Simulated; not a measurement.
# Si2Ag2Sr, HSE06: a self-consistent calculation at fixed positions

Program: an electronic-structure code (development build), plane waves with its own PAW datasets. The cell matches entry 7209362 of the Crystallography Open Database, at 0.984 times its volume per atom.

## Input

Lengths are in Å, energies in eV and positions fractional. Keys for the starting density, mixing and convergence are left out.

```yaml
crystal:
  lattice:
    - [0.0, 4.35622, 0.0]
    - [4.35622, 0.0, 0.0]
    - [2.17811, 2.17811, -5.21155]
  atoms:
    - { symbol: Si, position: [0.389, 0.389, 0.222] }
    - { symbol: Si, position: [0.611, 0.611, 0.778] }
    - { symbol: Ag, position: [0.75, 0.25, 0.5] }
    - { symbol: Ag, position: [0.25, 0.75, 0.5] }
    - { symbol: Sr, position: [0.0, 0.0, 0.0] }
kpoints:
  mp_grid: { grid: [3, 3, 2], shift: [0, 0, 0] }
magnetization:
  spin_polarized: false
scf:
  occupations: { method: fermi_dirac }
hamiltonian:
  pseudopotentials: { kind: paw }
  xc: hse06
basis:
  ecutwfc: 420
```

## Result

The hybrid ran on the mesh above. Its free energy and density were then corrected to a 5×5×4 mesh, by adding the change that a PBE run showed between the two meshes.

- Free energy: -20008.3188 eV per cell, -4001.6638 eV per atom (its zero depends on the PAW datasets)
- Valence electrons: 56
- k-points at the start of the run: 8
- Spin: not polarised

Electrons near each atom are the smooth valence density's integral over a sphere (radii in Å: Si 1.40, Ag 1.40, Sr 1.40). The spheres may overlap, only waves up to 11 Å⁻¹ are summed, and the values aren't ionic charges.

| Atom | Electrons |
|---|---|
| Si 1 | 3.42 |
| Si 2 | 3.42 |
| Ag 3 | 18.23 |
| Ag 4 | 18.23 |
| Sr 5 | 8.07 |

Long-wave Fourier components of the smooth valence density, as its integral over the cell times exp(-iG·r), in electrons:

| h k l | d, Å | Re | Im |
|---|---|---|---|
| 0 0 1 | 5.212 | -24.5 | 0.00 |
| 0 1 0 | 4.019 | 3.11 | 0.00 |
| 0 1 1 | 4.019 | 3.10 | 0.00 |
| 1 0 0 | 4.019 | 3.11 | 0.00 |
| 1 0 1 | 4.019 | 3.10 | 0.00 |
| 1 1 1 | 3.080 | -18.7 | 0.00 |
| 1 -1 0 | 3.080 | -18.8 | 0.00 |
| 0 1 2 | 2.716 | 4.74 | 0.00 |
| 0 1 -1 | 2.716 | 4.75 | 0.00 |
| 1 0 2 | 2.716 | 4.74 | 0.00 |
| 1 0 -1 | 2.716 | 4.75 | 0.00 |
| 1 1 0 | 2.652 | 27.0 | 0.00 |
| 1 1 2 | 2.652 | 27.0 | 0.00 |
| 1 -1 1 | 2.652 | 27.0 | 0.00 |

This state isn't known to be the ground state.
